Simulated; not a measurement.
# Tb3Ru9, PBE: a self-consistent calculation at fixed positions

Program: an electronic-structure code (development build), plane waves with its own PAW datasets. The cell is a known structure type with other elements put in, then strained and with its atoms displaced. It was generated, and needn't be a real material.

## Input

Lengths are in Å, energies in eV and positions fractional. Keys for the starting density, mixing and convergence are left out.

```yaml
crystal:
  lattice:
    - [2.648275, 4.569795, 0.024873]
    - [-2.756371, 4.632205, -0.03562]
    - [0.13271, -3.077246, 8.406016]
  atoms:
    - { symbol: Tb, position: [0.093106, 0.153136, 0.429869] }
    - { symbol: Tb, position: [0.801212, 0.914082, 0.600816] }
    - { symbol: Ru, position: [0.63672, 0.073621, 0.261235] }
    - { symbol: Ru, position: [0.612503, 0.533789, 0.262465] }
    - { symbol: Ru, position: [0.093348, 0.530605, 0.246042] }
    - { symbol: Ru, position: [0.430162, 0.889685, 0.746603] }
    - { symbol: Ru, position: [0.917731, 0.415632, 0.767532] }
    - { symbol: Ru, position: [0.405241, 0.449558, 0.737527] }
    - { symbol: Ru, position: [0.3284, 0.306785, 0.984034] }
    - { symbol: Ru, position: [0.645952, 0.655644, 0.999324] }
    - { symbol: Tb, position: [0.053099, 0.976461, 0.033593] }
    - { symbol: Ru, position: [0.517765, 0.49503, 0.490311] }
kpoints:
  mp_grid: { grid: [4, 4, 2], shift: [0.5, 0.5, 0.0] }
magnetization:
  spin_polarized: false
scf:
  occupations: { method: fermi_dirac }
  lower_state_search: "off"
hamiltonian:
  pseudopotentials: { kind: paw }
  xc: pbe
basis:
  ecutwfc: 420
```

## Result

- Free energy: -82723.0256 eV per cell, -6893.5855 eV per atom (its zero depends on the PAW datasets)
- Energy extrapolated to zero smearing: -82721.8057 eV per cell
- Valence electrons: 201
- k-points at the start of the run: 16
- Spin: not polarised

Electrons near each atom are the smooth valence density's integral over a sphere (radii in Å: Tb 1.40, Ru 1.40). The spheres may overlap, only waves up to 11 Å⁻¹ are summed, and the values aren't ionic charges.

| Atom | Electrons |
|---|---|
| Tb 1 | 17.14 |
| Tb 2 | 17.06 |
| Ru 3 | 15.39 |
| Ru 4 | 15.49 |
| Ru 5 | 15.24 |
| Ru 6 | 15.43 |
| Ru 7 | 15.39 |
| Ru 8 | 15.42 |
| Ru 9 | 15.22 |
| Ru 10 | 15.26 |
| Tb 11 | 16.91 |
| Ru 12 | 15.54 |

Long-wave Fourier components of the smooth valence density, as its integral over the cell times exp(-iG·r), in electrons:

| h k l | d, Å | Re | Im |
|---|---|---|---|
| 0 0 1 | 8.401 | 0.25 | -0.18 |
| 0 1 0 | 4.609 | -14.9 | -7.04 |
| 1 0 0 | 4.551 | -13.4 | 5.98 |
| 1 1 -1 | 4.527 | -17.2 | 2.15 |
| 0 1 -1 | 4.439 | 3.44 | 4.30 |
| 1 1 0 | 4.318 | 3.48 | -7.75 |
| 1 0 -1 | 4.306 | -3.68 | -2.27 |
| 0 0 2 | 4.200 | -9.69 | -1.24 |
| 1 0 1 | 3.755 | 6.03 | -18.5 |
| 0 1 1 | 3.734 | -8.74 | 6.65 |
| 1 1 -2 | 3.719 | -4.58 | -5.63 |
| 0 1 -2 | 3.476 | 2.88 | 10.8 |
| 1 1 1 | 3.394 | -2.69 | -8.77 |
| 1 0 -2 | 3.372 | 0.19 | -6.08 |

This state isn't known to be the ground state.
